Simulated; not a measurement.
# H3CaNi, a composed functional: a self-consistent calculation at fixed positions

Program: an electronic-structure code (development build), plane waves with its own PAW datasets. The cell is strained, with displaced atoms. It was generated, and needn't be a real material.

## Input

Lengths are in Å, energies in eV and positions fractional. Keys for the starting density, mixing and convergence are left out.

```yaml
crystal:
  lattice:
    - [3.5048, -0.027959, -0.038671]
    - [-0.027959, 3.419354, -0.011928]
    - [-0.038671, -0.011928, 3.545131]
  atoms:
    - { symbol: H, position: [0.519051, 0.977971, 0.971466] }
    - { symbol: H, position: [0.055725, 0.513766, 0.004603] }
    - { symbol: H, position: [0.962884, 0.939074, 0.504076] }
    - { symbol: Ca, position: [0.580349, 0.522826, 0.536443] }
    - { symbol: Ni, position: [0.006159, 0.999634, 0.009875] }
kpoints:
  mp_grid: { grid: [4, 4, 3], shift: [0, 0, 0] }
magnetization:
  spin_polarized: false
scf:
  occupations: { method: cold, width: 0.2539 }
hamiltonian:
  pseudopotentials: { kind: paw }
  xc:
    exchange: pbe
    correlation: pbe
    exx: { coeff: 0.493, omega: 0.151 }
basis:
  ecutwfc: 420
```

## Result

The hybrid ran on the mesh above. Its free energy and density were then corrected to a 5×5×5 mesh, by adding the change that a PBE run showed between the two meshes.

- Free energy: -7703.9780 eV per cell, -1540.7956 eV per atom (its zero depends on the PAW datasets)
- Valence electrons: 31
- k-points at the start of the run: 26
- Spin: not polarised

Electrons near each atom are the smooth valence density's integral over a sphere (radii in Å: H 0.66, Ca 1.40, Ni 1.38). The spheres may overlap, only waves up to 11 Å⁻¹ are summed, and the values aren't ionic charges.

| Atom | Electrons |
|---|---|
| H 1 | 0.68 |
| H 2 | 0.69 |
| H 3 | 0.70 |
| Ca 4 | 8.61 |
| Ni 5 | 18.16 |

Long-wave Fourier components of the smooth valence density, as its integral over the cell times exp(-iG·r), in electrons:

| h k l | d, Å | Re | Im |
|---|---|---|---|
| 0 0 1 | 3.544 | 9.30 | 0.68 |
| 1 0 0 | 3.504 | 9.88 | 2.55 |
| 0 1 0 | 3.419 | 9.15 | 1.40 |
| 1 0 -1 | 2.520 | 16.5 | -1.16 |
| 0 1 -1 | 2.470 | 16.4 | 0.96 |
| 1 -1 0 | 2.467 | 16.1 | -1.93 |
| 1 0 1 | 2.465 | 15.1 | -4.72 |
| 0 1 1 | 2.452 | 16.0 | -2.36 |
| 1 1 0 | 2.427 | 15.2 | -2.60 |
| 1 -1 -1 | 2.035 | 5.72 | 1.07 |
| 1 1 -1 | 2.022 | 6.07 | 1.74 |
| 1 -1 1 | 2.015 | 6.20 | 1.18 |
| 1 1 1 | 1.984 | 6.94 | 1.57 |
| 0 0 2 | 1.772 | 13.1 | -2.36 |

This state isn't known to be the ground state.
